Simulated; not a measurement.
# Pb2Cl2F2, r2SCAN: a self-consistent calculation at fixed positions

Program: an electronic-structure code (development build), plane waves with its own PAW datasets. The cell is a known structure type with other elements put in, at an estimated volume, with no exact symmetry. It was generated, and needn't be a real material.

## Input

Lengths are in Å, energies in eV and positions fractional. Keys for the starting density, mixing and convergence are left out.

```yaml
crystal:
  lattice:
    - [4.0717956, 0.0273786, 0.02691107]
    - [0.0273786, 4.0518085, -0.03751794]
    - [0.04743983, -0.066139, 7.15161584]
  atoms:
    - { symbol: Pb, position: [0.998114, 0.507655, 0.204658] }
    - { symbol: Pb, position: [0.503606, 0.013484, 0.800569] }
    - { symbol: Cl, position: [0.99357, 0.501373, 0.653536] }
    - { symbol: Cl, position: [0.508783, 0.011087, 0.352942] }
    - { symbol: F, position: [0.504179, 0.500928, 0.0096] }
    - { symbol: F, position: [0.996597, 0.998185, 0.00142] }
kpoints:
  mp_grid: { grid: [5, 5, 3], shift: [0.5, 0.5, 0.0] }
magnetization:
  spin_polarized: false
scf:
  occupations: { method: fermi_dirac }
  lower_state_search: "off"
hamiltonian:
  pseudopotentials: { kind: paw }
  xc: r2scan
basis:
  ecutwfc: 500
```

## Result

- Free energy: -27634.5995 eV per cell, -4605.7666 eV per atom (its zero depends on the PAW datasets)
- Energy extrapolated to zero smearing: -27634.5995 eV per cell
- Valence electrons: 56
- k-points at the start of the run: 38
- Spin: not polarised

Electrons near each atom are the smooth valence density's integral over a sphere (radii in Å: Pb 1.40, Cl 1.28, F 0.96). The spheres may overlap, only waves up to 11 Å⁻¹ are summed, and the values aren't ionic charges.

| Atom | Electrons |
|---|---|
| Pb 1 | 11.75 |
| Pb 2 | 11.74 |
| Cl 3 | 6.23 |
| Cl 4 | 6.23 |
| F 5 | 6.73 |
| F 6 | 6.73 |

Long-wave Fourier components of the smooth valence density, as the integral over the cell of the density times exp(-iG·r), in electrons:

| h k l | d, Å | Re | Im |
|---|---|---|---|
| 0 0 1 | 7.150 | 13.3 | -0.45 |
| 1 0 0 | 4.071 | 0.01 | 1.09 |
| 0 1 0 | 4.051 | -0.03 | -0.53 |
| 0 0 2 | 3.575 | -5.20 | -0.23 |
| 1 0 1 | 3.558 | -0.15 | -9.02 |
| 0 1 -1 | 3.553 | -0.68 | -9.56 |
| 1 0 -1 | 3.518 | -0.09 | 9.21 |
| 0 1 1 | 3.497 | 0.94 | 9.78 |
| 1 1 0 | 2.891 | -10.2 | 1.33 |
| 1 -1 0 | 2.852 | -9.96 | -1.12 |
| 0 1 -2 | 2.706 | -0.19 | -13.4 |
| 1 0 2 | 2.704 | -0.52 | -12.7 |
| 1 1 -1 | 2.684 | 9.94 | 0.47 |
| 1 1 1 | 2.677 | 9.79 | -0.22 |

This state isn't known to be the ground state.
